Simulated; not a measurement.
# Ca4Cu4F15, PBE: a self-consistent calculation at fixed positions

Program: an electronic-structure code (development build), plane waves with its own PAW datasets. The cell is a crystal's, with a point defect. It was generated, and needn't be a real material.

## Input

Lengths are in Å, energies in eV and positions fractional. Keys for the starting density, mixing and convergence are left out.

```yaml
crystal:
  lattice:
    - [-2.438783, 8.000395, 5.0848]
    - [5.304167, 0.186211, -0.068793]
    - [2.811206, 3.014909, -5.434883]
  atoms:
    - { symbol: Ca, position: [0.128058, 0.243676, 0.642354] }
    - { symbol: Ca, position: [0.627028, 0.257105, 0.137588] }
    - { symbol: Ca, position: [0.369103, 0.738118, 0.866511] }
    - { symbol: Ca, position: [0.872638, 0.717764, 0.379038] }
    - { symbol: Cu, position: [0.258948, 0.016358, 0.255402] }
    - { symbol: Cu, position: [0.760527, 0.006748, 0.753791] }
    - { symbol: Cu, position: [0.998254, 0.512574, 0.009833] }
    - { symbol: Cu, position: [0.502388, 0.492625, 0.479454] }
    - { symbol: F, position: [0.412908, 0.306495, 0.137794] }
    - { symbol: F, position: [0.897502, 0.331335, 0.630209] }
    - { symbol: F, position: [0.144041, 0.461265, 0.869667] }
    - { symbol: F, position: [0.636757, 0.450697, 0.38479] }
    - { symbol: F, position: [0.220164, 0.952461, 0.951548] }
    - { symbol: F, position: [0.478849, 0.820951, 0.211257] }
    - { symbol: F, position: [0.961307, 0.789413, 0.7214] }
    - { symbol: F, position: [0.344505, 0.541999, 0.58276] }
    - { symbol: F, position: [0.849533, 0.524578, 0.121859] }
    - { symbol: F, position: [0.099117, 0.692466, 0.370567] }
    - { symbol: F, position: [0.611143, 0.70557, 0.87582] }
    - { symbol: F, position: [0.030391, 0.208118, 0.262772] }
    - { symbol: F, position: [0.515328, 0.208375, 0.788135] }
    - { symbol: F, position: [0.282764, 0.057762, 0.524564] }
    - { symbol: F, position: [0.767346, 0.057415, 0.030957] }
kpoints:
  mp_grid: { grid: [2, 4, 3], shift: [0.0, 0.5, 0.5] }
magnetization:
  spin_polarized: false
scf:
  occupations: { method: fermi_dirac }
  lower_state_search: "off"
hamiltonian:
  pseudopotentials: { kind: paw }
  xc: pbe
basis:
  ecutwfc: 420
```

## Result

- Free energy: -45911.2694 eV per cell, -1996.1421 eV per atom (its zero depends on the PAW datasets)
- Energy extrapolated to zero smearing: -45911.0422 eV per cell
- Valence electrons: 221
- k-points at the start of the run: 12
- Spin: not polarised

Electrons near each atom are the smooth valence density's integral over a sphere (radii in Å: Ca 1.40, Cu 1.40, F 0.96). The spheres may overlap, only waves up to 11 Å⁻¹ are summed, and the values aren't ionic charges.

| Atom | Electrons |
|---|---|
| Ca 1 | 8.55 |
| Ca 2 | 8.61 |
| Ca 3 | 8.45 |
| Ca 4 | 8.57 |
| Cu 5 | 18.64 |
| Cu 6 | 18.72 |
| Cu 7 | 19.37 |
| Cu 8 | 19.68 |
| F 9 | 6.76 |
| F 10 | 6.76 |
| F 11 | 6.72 |
| F 12 | 6.85 |
| F 13 | 6.71 |
| F 14 | 6.71 |
| F 15 | 6.70 |
| F 16 | 6.72 |
| F 17 | 6.78 |
| F 18 | 6.72 |
| F 19 | 6.72 |
| F 20 | 6.72 |
| F 21 | 6.68 |
| F 22 | 6.72 |
| F 23 | 6.71 |

Long-wave Fourier components of the smooth valence density, as its integral over the cell times exp(-iG·r), in electrons:

| h k l | d, Å | Re | Im |
|---|---|---|---|
| 1 0 0 | 9.513 | 0.55 | -5.74 |
| 0 0 1 | 6.121 | 6.12 | -2.12 |
| 1 0 -1 | 5.304 | 30.5 | 3.07 |
| 1 0 1 | 5.004 | 0.15 | 14.3 |
| 0 1 1 | 4.826 | 5.40 | 8.08 |
| 1 -1 -1 | 4.779 | 4.11 | 7.71 |
| 2 0 0 | 4.757 | 5.96 | 5.47 |
| 0 1 0 | 4.695 | -10.5 | -5.42 |
| 1 -1 0 | 4.546 | -2.28 | -11.7 |
| 1 1 1 | 3.946 | -59.6 | 5.78 |
| 1 1 0 | 3.940 | -1.44 | -3.66 |
| 2 0 -1 | 3.878 | -2.99 | 2.55 |
| 2 -1 -1 | 3.872 | -4.05 | -2.48 |
| 2 -1 0 | 3.688 | -52.1 | 0.62 |

This state isn't known to be the ground state.
